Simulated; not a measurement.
# Sc2O2S2, a composed functional: a self-consistent calculation at fixed positions

Program: an electronic-structure code (development build), plane waves with its own PAW datasets. The cell is a known structure type with other elements put in, then strained and with its atoms displaced. It was generated, and needn't be a real material.

## Input

Lengths are in Å, energies in eV and positions fractional. Keys for the starting density, mixing and convergence are left out.

```yaml
crystal:
  lattice:
    - [3.772582, -0.010637, 0.00077]
    - [-0.010637, 3.741152, -0.011793]
    - [0.001341, -0.020542, 6.504426]
  atoms:
    - { symbol: Sc, position: [0.020552, 0.492253, 0.227147] }
    - { symbol: Sc, position: [0.480811, 0.993598, 0.822421] }
    - { symbol: O, position: [0.002266, 0.998269, 0.006886] }
    - { symbol: O, position: [0.502794, 0.488737, 0.017062] }
    - { symbol: S, position: [0.027309, 0.549949, 0.665711] }
    - { symbol: S, position: [0.430899, 0.986298, 0.414414] }
kpoints:
  mp_grid: { grid: [5, 5, 3], shift: [0.0, 0.0, 0.5] }
magnetization:
  spin_polarized: false
scf:
  occupations: { method: methfessel_paxton, width: 0.0613 }
  lower_state_search: "off"
hamiltonian:
  pseudopotentials: { kind: paw }
  xc: { exchange: b88, correlation: pbe }
basis:
  ecutwfc: 420
```

## Result

- Free energy: -7236.3830 eV per cell, -1206.0638 eV per atom (its zero depends on the PAW datasets)
- Energy extrapolated to zero smearing: -7236.3826 eV per cell
- Valence electrons: 46
- k-points at the start of the run: 38
- Spin: not polarised

Electrons near each atom are the smooth valence density's integral over a sphere (radii in Å: Sc 1.40, O 0.95, S 1.32). The spheres may overlap, only waves up to 11 Å⁻¹ are summed, and the values aren't ionic charges.

| Atom | Electrons |
|---|---|
| Sc 1 | 9.37 |
| Sc 2 | 9.59 |
| O 3 | 5.58 |
| O 4 | 5.58 |
| S 5 | 5.18 |
| S 6 | 5.21 |

Long-wave Fourier components of the smooth valence density, as its integral over the cell times exp(-iG·r), in electrons:

| h k l | d, Å | Re | Im |
|---|---|---|---|
| 0 0 1 | 6.504 | 10.0 | 0.07 |
| 1 0 0 | 3.772 | 0.20 | -4.02 |
| 0 1 0 | 3.741 | 0.24 | 1.07 |
| 1 0 1 | 3.264 | -1.46 | -7.47 |
| 1 0 -1 | 3.263 | -0.76 | 9.17 |
| 0 0 2 | 3.252 | -1.10 | 1.95 |
| 0 1 -1 | 3.252 | 2.18 | -9.83 |
| 0 1 1 | 3.234 | -0.35 | 8.06 |
| 1 -1 0 | 2.664 | -6.83 | -0.89 |
| 1 1 0 | 2.649 | -6.50 | -0.33 |
| 1 -1 1 | 2.469 | 7.99 | -0.69 |
| 1 0 2 | 2.464 | -2.47 | -6.86 |
| 1 0 -2 | 2.463 | -4.05 | 8.91 |
| 0 1 -2 | 2.462 | 3.44 | -9.42 |

This state isn't known to be the ground state.
